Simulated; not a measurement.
# NiLi2S4, PBE: a self-consistent calculation at fixed positions

Program: an electronic-structure code (development build), plane waves with its own PAW datasets. The cell is a slab in vacuum. It was generated, and needn't be a real material.

## Input

Lengths are in Å, energies in eV and positions fractional. Keys for the starting density, mixing and convergence are left out.

```yaml
crystal:
  lattice:
    - [6.401302, 0.0, 0.0]
    - [-1.555953, 6.365567, 0.0]
    - [0.0, 0.0, 18.49079151]
  atoms:
    - { symbol: Ni, position: [0.942533, 0.430722, 0.45968827] }
    - { symbol: Li, position: [0.358827, 0.556808, 0.53432668] }
    - { symbol: Li, position: [0.332088, 0.041083, 0.51941072] }
    - { symbol: S, position: [0.085236, 0.232897, 0.54031173] }
    - { symbol: S, position: [0.630686, 0.345942, 0.51064837] }
    - { symbol: S, position: [0.096933, 0.72173, 0.52705607] }
    - { symbol: S, position: [0.649735, 0.860087, 0.51928484] }
kpoints:
  mp_grid: { grid: [3, 3, 1], shift: [0.5, 0.0, 0.0] }
magnetization:
  spin_polarized: false
scf:
  occupations: { method: methfessel_paxton, width: 0.0169 }
  lower_state_search: "off"
hamiltonian:
  pseudopotentials: { kind: paw }
  xc: pbe
efield:
  axis: 3
  dipole_correction: true
basis:
  ecutwfc: 420
```

## Result

- Free energy: -9855.7405 eV per cell, -1407.9629 eV per atom (its zero depends on the PAW datasets)
- Energy extrapolated to zero smearing: -9855.7405 eV per cell
- Valence electrons: 48
- k-points at the start of the run: 5
- Spin: not polarised

Electrons near each atom are the smooth valence density's integral over a sphere (radii in Å: Ni 1.38, Li 1.40, S 1.32). The spheres may overlap, only waves up to 11 Å⁻¹ are summed, and the values aren't ionic charges.

| Atom | Electrons |
|---|---|
| Ni 1 | 17.46 |
| Li 2 | 3.03 |
| Li 3 | 2.97 |
| S 4 | 5.09 |
| S 5 | 5.12 |
| S 6 | 5.12 |
| S 7 | 4.90 |

Long-wave Fourier components of the smooth valence density, as its integral over the cell times exp(-iG·r), in electrons:

| h k l | d, Å | Re | Im |
|---|---|---|---|
| 0 0 1 | 18.491 | -46.2 | 0.14 |
| 0 0 2 | 9.245 | 41.1 | -0.02 |
| 0 1 0 | 6.366 | -14.9 | -7.00 |
| 1 0 0 | 6.218 | 14.7 | 4.15 |
| 0 0 3 | 6.164 | -33.7 | -0.49 |
| 0 1 1 | 6.019 | 12.7 | 10.3 |
| 0 1 -1 | 6.019 | 15.9 | 3.04 |
| 1 0 1 | 5.894 | -11.5 | -7.12 |
| 1 0 -1 | 5.894 | -16.4 | -0.95 |
| 0 1 2 | 5.243 | -9.54 | -12.7 |
| 0 1 -2 | 5.243 | -15.7 | 1.11 |
| 1 0 2 | 5.160 | 7.29 | 9.67 |
| 1 0 -2 | 5.160 | 16.6 | -2.27 |
| 1 -1 0 | 5.094 | -16.1 | 1.61 |

This state isn't known to be the ground state.
